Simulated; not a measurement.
# Sr2MnO4, a composed functional: a self-consistent calculation at fixed positions

Program: an electronic-structure code (development build), plane waves with its own PAW datasets. The cell matches entry 1008125 of the Crystallography Open Database, at 0.976 times its volume per atom.

## Input

Lengths are in Å, energies in eV and positions fractional. Keys for the starting density, mixing and convergence are left out.

```yaml
crystal:
  lattice:
    - [-1.87811883, 1.87811883, 6.1972466]
    - [1.87811883, -1.87811883, 6.1972466]
    - [1.87811883, 1.87811883, -6.1972466]
  atoms:
    - { symbol: Sr, position: [0.356, 0.356, 0.0] }
    - { symbol: Sr, position: [0.644, 0.644, 0.0] }
    - { symbol: Mn, position: [0.0, 0.0, 0.0] }
    - { symbol: O, position: [0.5, 0.0, 0.5] }
    - { symbol: O, position: [0.0, 0.5, 0.5] }
    - { symbol: O, position: [0.157, 0.157, 0.0] }
    - { symbol: O, position: [0.843, 0.843, 0.0] }
kpoints:
  mp_grid: { grid: [5, 5, 7], shift: [0.0, 0.0, 0.5] }
magnetization:
  spin_polarized: false
scf:
  occupations: { method: methfessel_paxton, width: 0.1032 }
  lower_state_search: "off"
hamiltonian:
  pseudopotentials: { kind: paw }
  xc: { exchange: { slater: 0.87, rpbe: 0.13 }, correlation: vwn5 }
basis:
  ecutwfc: 420
```

## Result

- Free energy: -13021.0623 eV per cell, -1860.1518 eV per atom (its zero depends on the PAW datasets)
- Energy extrapolated to zero smearing: -13021.0626 eV per cell
- Valence electrons: 59
- k-points at the start of the run: 54
- Spin: not polarised

Electrons near each atom are the smooth valence density's integral over a sphere (radii in Å: Sr 1.40, Mn 1.40, O 0.95). The spheres may overlap, only waves up to 11 Å⁻¹ are summed, and the values aren't ionic charges.

| Atom | Electrons |
|---|---|
| Sr 1 | 8.17 |
| Sr 2 | 8.17 |
| Mn 3 | 16.03 |
| O 4 | 5.72 |
| O 5 | 5.72 |
| O 6 | 5.64 |
| O 7 | 5.64 |

Long-wave Fourier components of the smooth valence density, as its integral over the cell times exp(-iG·r), in electrons:

| h k l | d, Å | Re | Im |
|---|---|---|---|
| 1 1 -1 | 6.197 | 16.5 | 0.00 |
| 0 1 0 | 3.595 | 9.78 | 0.00 |
| 1 0 -1 | 3.595 | 9.78 | 0.00 |
| 0 1 -1 | 3.595 | 9.78 | 0.00 |
| 1 0 0 | 3.595 | 9.78 | 0.00 |
| 2 2 -2 | 3.099 | 4.42 | 0.00 |
| 1 2 -1 | 2.779 | 8.98 | 0.00 |
| 2 1 -2 | 2.779 | 8.98 | 0.00 |
| 1 2 -2 | 2.779 | 8.98 | 0.00 |
| 2 1 -1 | 2.779 | 8.98 | 0.00 |
| 1 -1 0 | 2.656 | 17.5 | 0.00 |
| 0 0 1 | 2.656 | 17.5 | 0.00 |
| 0 2 -1 | 2.441 | -3.42 | 0.00 |
| 1 1 0 | 2.441 | -3.42 | 0.00 |

This state isn't known to be the ground state.
